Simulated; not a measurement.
# Se4HgIn2, PBE: a self-consistent calculation at fixed positions

Program: an electronic-structure code (development build), plane waves with its own PAW datasets. The cell is strained, with displaced atoms. It was generated, and needn't be a real material.

## Input

Lengths are in Å, energies in eV and positions fractional. Keys for the starting density, mixing and convergence are left out.

```yaml
crystal:
  lattice:
    - [0.058873, 5.652122, -0.022893]
    - [5.626234, 0.058873, 0.108181]
    - [2.73182, 2.878931, -5.755738]
  atoms:
    - { symbol: Se, position: [0.364254, 0.485627, 0.720096] }
    - { symbol: Se, position: [0.567177, 0.092423, 0.291276] }
    - { symbol: Se, position: [0.86989, 0.836388, 0.728663] }
    - { symbol: Se, position: [0.148691, 0.620385, 0.263031] }
    - { symbol: Hg, position: [0.029506, 0.028163, 0.998633] }
    - { symbol: In, position: [0.759019, 0.331423, 0.461699] }
    - { symbol: In, position: [0.483265, 0.468198, 0.049294] }
kpoints:
  mp_grid: { grid: [4, 4, 3], shift: [0.0, 0.0, 0.0] }
magnetization:
  spin_polarized: false
scf:
  occupations: { method: fermi_dirac }
  lower_state_search: "off"
hamiltonian:
  pseudopotentials: { kind: paw }
  xc: pbe
basis:
  ecutwfc: 420
```

## Result

- Free energy: -46886.2046 eV per cell, -6698.0292 eV per atom (its zero depends on the PAW datasets)
- Energy extrapolated to zero smearing: -46886.2018 eV per cell
- Valence electrons: 110
- k-points at the start of the run: 26
- Spin: not polarised

Electrons near each atom are the smooth valence density's integral over a sphere (radii in Å: Se 1.40, Hg 1.40, In 1.40). The spheres may overlap, only waves up to 11 Å⁻¹ are summed, and the values aren't ionic charges.

| Atom | Electrons |
|---|---|
| Se 1 | 14.99 |
| Se 2 | 15.17 |
| Se 3 | 14.93 |
| Se 4 | 15.43 |
| Hg 5 | 18.55 |
| In 6 | 11.60 |
| In 7 | 11.88 |

Long-wave Fourier components of the smooth valence density, as the integral over the cell of the density times exp(-iG·r), in electrons:

| h k l | d, Å | Re | Im |
|---|---|---|---|
| 0 0 1 | 5.795 | 7.77 | -5.43 |
| 0 1 0 | 5.137 | -3.87 | -1.53 |
| 1 0 1 | 5.097 | 5.76 | -6.47 |
| 1 0 0 | 5.062 | 2.69 | 0.40 |
| 0 1 1 | 4.984 | -0.03 | 0.54 |
| 1 1 1 | 4.028 | 16.1 | -0.69 |
| 1 -1 0 | 3.944 | 12.4 | 1.29 |
| 1 1 0 | 3.341 | 26.2 | 35.4 |
| 1 -1 1 | 3.312 | 22.9 | 43.1 |
| 1 1 2 | 3.275 | 28.7 | -51.2 |
| 0 1 -1 | 3.243 | 18.1 | 5.53 |
| 1 -1 -1 | 3.212 | 34.6 | -38.8 |
| 1 0 2 | 3.202 | 2.83 | 10.4 |
| 1 0 -1 | 3.176 | 10.1 | -16.7 |

This state isn't known to be the ground state.
